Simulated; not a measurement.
# Nd4Ge4Be2, PBE: a self-consistent calculation at fixed positions

Program: an electronic-structure code (development build), plane waves with its own PAW datasets. The cell is a known structure type with other elements put in, then strained and with its atoms displaced. It was generated, and needn't be a real material.

## Input

Lengths are in Å, energies in eV and positions fractional. Keys for the starting density, mixing and convergence are left out.

```yaml
crystal:
  lattice:
    - [7.025074, -0.019837, -0.085931]
    - [-0.019837, 6.924629, -0.003793]
    - [-0.052533, -0.002319, 4.278653]
  atoms:
    - { symbol: Nd, position: [0.182632, 0.697061, 0.51276] }
    - { symbol: Nd, position: [0.311292, 0.187069, 0.540893] }
    - { symbol: Nd, position: [0.854884, 0.328632, 0.51599] }
    - { symbol: Nd, position: [0.684958, 0.829217, 0.485914] }
    - { symbol: Ge, position: [0.646504, 0.123665, 0.983088] }
    - { symbol: Ge, position: [0.844014, 0.608731, 0.014001] }
    - { symbol: Ge, position: [0.355392, 0.865401, 0.00084] }
    - { symbol: Ge, position: [0.150699, 0.381965, 0.021341] }
    - { symbol: Be, position: [0.984898, 0.981045, 0.964296] }
    - { symbol: Be, position: [0.501091, 0.528379, 0.006384] }
kpoints:
  mp_grid: { grid: [3, 3, 4], shift: [0.5, 0.0, 0.0] }
magnetization:
  spin_polarized: false
scf:
  occupations: { method: gaussian, width: 0.2162 }
  lower_state_search: "off"
hamiltonian:
  pseudopotentials: { kind: paw }
  xc: pbe
basis:
  ecutwfc: 420
```

## Result

- Free energy: -46686.6502 eV per cell, -4668.6650 eV per atom (its zero depends on the PAW datasets)
- Energy extrapolated to zero smearing: -46685.8088 eV per cell
- Valence electrons: 116
- k-points at the start of the run: 19
- Spin: not polarised

Electrons near each atom are the smooth valence density's integral over a sphere (radii in Å: Nd 1.40, Ge 1.40, Be 1.31). The spheres may overlap, only waves up to 11 Å⁻¹ are summed, and the values aren't ionic charges.

| Atom | Electrons |
|---|---|
| Nd 1 | 11.67 |
| Nd 2 | 11.63 |
| Nd 3 | 11.65 |
| Nd 4 | 11.63 |
| Ge 5 | 13.04 |
| Ge 6 | 13.14 |
| Ge 7 | 13.16 |
| Ge 8 | 13.15 |
| Be 9 | 1.50 |
| Be 10 | 1.53 |

Long-wave Fourier components of the smooth valence density, as its integral over the cell times exp(-iG·r), in electrons:

| h k l | d, Å | Re | Im |
|---|---|---|---|
| 1 0 0 | 7.023 | 1.97 | -1.04 |
| 0 1 0 | 6.925 | -1.02 | 0.78 |
| 1 -1 0 | 4.945 | -25.5 | 2.76 |
| 1 1 0 | 4.917 | -25.8 | -2.46 |
| 0 0 1 | 4.278 | 10.8 | 2.11 |
| 1 0 -1 | 3.694 | -4.29 | 2.73 |
| 0 1 -1 | 3.641 | -4.93 | -2.72 |
| 0 1 1 | 3.637 | 1.29 | 2.62 |
| 1 0 1 | 3.614 | -1.81 | -0.29 |
| 2 0 0 | 3.512 | -29.3 | 1.44 |
| 0 2 0 | 3.462 | -16.5 | 2.74 |
| 1 -1 -1 | 3.262 | -13.9 | 1.05 |
| 1 1 -1 | 3.256 | -8.31 | -1.79 |
| 1 -1 1 | 3.209 | -9.80 | -1.93 |

This state isn't known to be the ground state.
